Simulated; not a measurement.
# Sc5Pd4Si6, a composed functional: a self-consistent calculation at fixed positions

Program: an electronic-structure code (development build), plane waves with its own PAW datasets. The cell is strained, with displaced atoms. It was generated, and needn't be a real material.

## Input

Lengths are in Å, energies in eV and positions fractional. Keys for the starting density, mixing and convergence are left out.

```yaml
crystal:
  lattice:
    - [-1.875511, 4.790555, 6.476632]
    - [3.95331, 0.034747, 0.036153]
    - [1.958167, 4.945901, -6.563329]
  atoms:
    - { symbol: Sc, position: [0.004529, 0.98714, 0.008326] }
    - { symbol: Sc, position: [0.273278, 0.243742, 0.728681] }
    - { symbol: Sc, position: [0.737884, 0.703388, 0.260471] }
    - { symbol: Sc, position: [0.679734, 0.508163, 0.673362] }
    - { symbol: Sc, position: [0.319398, 0.486028, 0.3267] }
    - { symbol: Pd, position: [0.430335, 0.182182, 0.10874] }
    - { symbol: Pd, position: [0.891004, 0.170387, 0.569415] }
    - { symbol: Pd, position: [0.564987, 0.809331, 0.904517] }
    - { symbol: Pd, position: [0.096474, 0.834857, 0.441932] }
    - { symbol: Si, position: [0.74381, 0.325379, 0.027055] }
    - { symbol: Si, position: [0.982882, 0.348771, 0.266248] }
    - { symbol: Si, position: [0.27993, 0.597473, 0.978763] }
    - { symbol: Si, position: [0.015094, 0.685435, 0.726896] }
    - { symbol: Si, position: [0.404825, 0.89078, 0.585025] }
    - { symbol: Si, position: [0.577517, 0.053268, 0.417615] }
kpoints:
  mp_grid: { grid: [3, 5, 3], shift: [0.0, 0.5, 0.5] }
magnetization:
  spin_polarized: false
scf:
  occupations: { method: fermi_dirac }
  lower_state_search: "off"
hamiltonian:
  pseudopotentials: { kind: paw }
  xc: { exchange: r2scan, correlation: pbesol }
basis:
  ecutwfc: 500
```

## Result

- Free energy: -42557.1893 eV per cell, -2837.1460 eV per atom (its zero depends on the PAW datasets)
- Energy extrapolated to zero smearing: -42557.1272 eV per cell
- Valence electrons: 151
- k-points at the start of the run: 23
- Spin: not polarised

Electrons near each atom are the smooth valence density's integral over a sphere (radii in Å: Sc 1.40, Pd 1.40, Si 1.40). The spheres may overlap, only waves up to 11 Å⁻¹ are summed, and the values aren't ionic charges.

| Atom | Electrons |
|---|---|
| Sc 1 | 9.37 |
| Sc 2 | 9.61 |
| Sc 3 | 9.59 |
| Sc 4 | 9.56 |
| Sc 5 | 9.58 |
| Pd 6 | 17.63 |
| Pd 7 | 17.58 |
| Pd 8 | 17.52 |
| Pd 9 | 17.59 |
| Si 10 | 3.67 |
| Si 11 | 3.74 |
| Si 12 | 3.83 |
| Si 13 | 3.69 |
| Si 14 | 3.85 |
| Si 15 | 3.82 |

Long-wave Fourier components of the smooth valence density, as its integral over the cell times exp(-iG·r), in electrons:

| h k l | d, Å | Re | Im |
|---|---|---|---|
| 0 0 1 | 7.877 | -5.33 | -0.69 |
| 1 0 0 | 7.740 | -4.38 | 0.15 |
| 1 0 -1 | 6.536 | -22.1 | -0.24 |
| 1 0 1 | 4.867 | -38.4 | 0.17 |
| 1 0 -2 | 4.005 | 6.54 | 1.07 |
| 2 0 -1 | 3.950 | 7.51 | 0.49 |
| 0 0 2 | 3.938 | 12.8 | -4.24 |
| 2 0 0 | 3.870 | 10.7 | 2.56 |
| 0 1 0 | 3.803 | 13.6 | 0.24 |
| 1 -1 -1 | 3.764 | 20.0 | 1.86 |
| 0 1 1 | 3.685 | 9.06 | 2.60 |
| 1 -1 0 | 3.640 | 18.2 | -3.11 |
| 2 0 -2 | 3.268 | 0.48 | -4.57 |
| 1 1 0 | 3.224 | 2.87 | -1.35 |

This state isn't known to be the ground state.
